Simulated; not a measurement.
# Be2K2Se8Pb, a composed functional: a self-consistent calculation at fixed positions

Program: an electronic-structure code (development build), plane waves with its own PAW datasets. The cell is a known structure type with other elements put in, at an estimated volume. It was generated, and needn't be a real material.

## Input

Lengths are in Å, energies in eV and positions fractional. Keys for the starting density, mixing and convergence are left out.

```yaml
crystal:
  lattice:
    - [6.39732, 0.0, 0.0]
    - [-3.19866, 5.540243, 0.0]
    - [-3.19866, 1.846744, 8.013749]
  atoms:
    - { symbol: Be, position: [0.407, 0.593, 0.221] }
    - { symbol: Be, position: [0.593, 0.407, 0.779] }
    - { symbol: K, position: [0.206, 0.794, 0.618] }
    - { symbol: K, position: [0.794, 0.206, 0.382] }
    - { symbol: Se, position: [0.33, 0.67, 0.99] }
    - { symbol: Se, position: [0.67, 0.33, 0.01] }
    - { symbol: Pb, position: [0.0, 0.0, 0.0] }
    - { symbol: Se, position: [0.277, 0.723, 0.293] }
    - { symbol: Se, position: [0.277, 0.261, 0.293] }
    - { symbol: Se, position: [0.739, 0.723, 0.293] }
    - { symbol: Se, position: [0.723, 0.277, 0.707] }
    - { symbol: Se, position: [0.261, 0.277, 0.707] }
    - { symbol: Se, position: [0.723, 0.739, 0.707] }
kpoints:
  mp_grid: { grid: [4, 4, 3], shift: [0.0, 0.0, 0.5] }
magnetization:
  spin_polarized: false
scf:
  occupations: { method: fermi_dirac, width: 0.0494 }
  lower_state_search: "off"
hamiltonian:
  pseudopotentials: { kind: paw }
  xc:
    exchange: { pbe: { weight: 1.0, kappa: 0.808, mu: 0.1378 } }
    correlation: pbe
basis:
  ecutwfc: 420
```

## Result

- Free energy: -58379.7015 eV per cell, -4490.7463 eV per atom (its zero depends on the PAW datasets)
- Energy extrapolated to zero smearing: -58379.6543 eV per cell
- Valence electrons: 164
- k-points at the start of the run: 17
- Spin: not polarised

Electrons near each atom are the smooth valence density's integral over a sphere (radii in Å: Be 1.31, K 1.40, Se 1.40, Pb 1.40). The spheres may overlap, only waves up to 11 Å⁻¹ are summed, and the values aren't ionic charges.

| Atom | Electrons |
|---|---|
| Be 1 | 5.10 |
| Be 2 | 5.10 |
| K 3 | 7.92 |
| K 4 | 7.92 |
| Se 5 | 15.01 |
| Se 6 | 15.01 |
| Pb 7 | 11.87 |
| Se 8 | 15.09 |
| Se 9 | 15.09 |
| Se 10 | 15.09 |
| Se 11 | 15.09 |
| Se 12 | 15.09 |
| Se 13 | 15.09 |

Long-wave Fourier components of the smooth valence density, as its integral over the cell times exp(-iG·r), in electrons:

| h k l | d, Å | Re | Im |
|---|---|---|---|
| 0 0 1 | 8.014 | 7.16 | 0.00 |
| 0 1 0 | 5.399 | -12.2 | 0.00 |
| 1 0 0 | 5.399 | -12.2 | 0.00 |
| 1 -1 -1 | 5.399 | -12.2 | 0.00 |
| 0 1 1 | 5.032 | 13.9 | 0.00 |
| 1 0 -1 | 5.032 | 13.9 | 0.00 |
| 1 -1 0 | 5.032 | 13.9 | 0.00 |
| 0 1 -1 | 4.074 | -18.4 | 0.00 |
| 1 0 1 | 4.074 | -18.4 | 0.00 |
| 1 -1 -2 | 4.074 | -18.4 | 0.00 |
| 0 0 2 | 4.007 | -31.7 | 0.00 |
| 0 1 2 | 3.631 | 4.28 | 0.00 |
| 1 0 -2 | 3.631 | 4.28 | 0.00 |
| 1 -1 1 | 3.631 | 4.28 | 0.00 |

This state isn't known to be the ground state.
